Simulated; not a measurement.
# Pt3In, a composed functional: a self-consistent calculation at fixed positions

Program: an electronic-structure code (development build), plane waves with its own PAW datasets. The cell is a known structure type with other elements put in, at an estimated volume, with no exact symmetry. It was generated, and needn't be a real material.

## Input

Lengths are in Å, energies in eV and positions fractional. Keys for the starting density, mixing and convergence are left out.

```yaml
crystal:
  lattice:
    - [4.03985374, -0.00215155, 0.01834257]
    - [-0.00215155, 4.06004403, 0.01098931]
    - [0.01834257, 0.01098931, 4.00018574]
  atoms:
    - { symbol: Pt, position: [0.52287, 0.484729, 0.0404] }
    - { symbol: Pt, position: [0.993243, 0.494076, 0.460995] }
    - { symbol: Pt, position: [0.523758, 0.00616, 0.498178] }
    - { symbol: In, position: [0.934447, 0.948533, 0.023791] }
kpoints:
  mp_grid: { grid: [3, 3, 3], shift: [0, 0, 0] }
magnetization:
  spin_polarized: false
scf:
  occupations: { method: fermi_dirac }
hamiltonian:
  pseudopotentials: { kind: paw }
  xc: { exchange: pbe, correlation: pbe, exx: { coeff: 0.231 } }
basis:
  ecutwfc: 420
```

## Result

The hybrid ran on the mesh above. Its free energy and density were then corrected to a 5×5×5 mesh, by adding the change that a PBE run showed between the two meshes.

- Free energy: -43168.5929 eV per cell, -10792.1482 eV per atom (its zero depends on the PAW datasets)
- Valence electrons: 67
- k-points at the start of the run: 14
- Spin: not polarised

Electrons near each atom are the smooth valence density's integral over a sphere (radii in Å: Pt 1.40, In 1.40). The spheres may overlap, only waves up to 11 Å⁻¹ are summed, and the values aren't ionic charges.

| Atom | Electrons |
|---|---|
| Pt 1 | 17.17 |
| Pt 2 | 17.15 |
| Pt 3 | 17.12 |
| In 4 | 11.81 |

Long-wave Fourier components of the smooth valence density, as its integral over the cell times exp(-iG·r), in electrons:

| h k l | d, Å | Re | Im |
|---|---|---|---|
| 0 1 0 | 4.060 | -4.61 | 0.68 |
| 1 0 0 | 4.040 | -4.66 | 8.29 |
| 0 0 1 | 4.000 | -4.31 | -8.19 |
| 1 -1 0 | 2.865 | -3.45 | -0.72 |
| 1 1 0 | 2.862 | -4.86 | 5.49 |
| 0 1 1 | 2.857 | -3.56 | 6.06 |
| 1 0 1 | 2.855 | -2.27 | 1.51 |
| 0 1 -1 | 2.842 | -3.54 | -1.87 |
| 1 0 -1 | 2.829 | -4.11 | 3.14 |
| 1 1 1 | 2.339 | 28.4 | 1.97 |
| 1 -1 1 | 2.332 | 28.9 | -2.99 |
| 1 -1 -1 | 2.326 | 29.6 | -1.45 |
| 1 1 -1 | 2.316 | 27.3 | 3.13 |
| 0 2 0 | 2.030 | 23.4 | 4.14 |

This state isn't known to be the ground state.
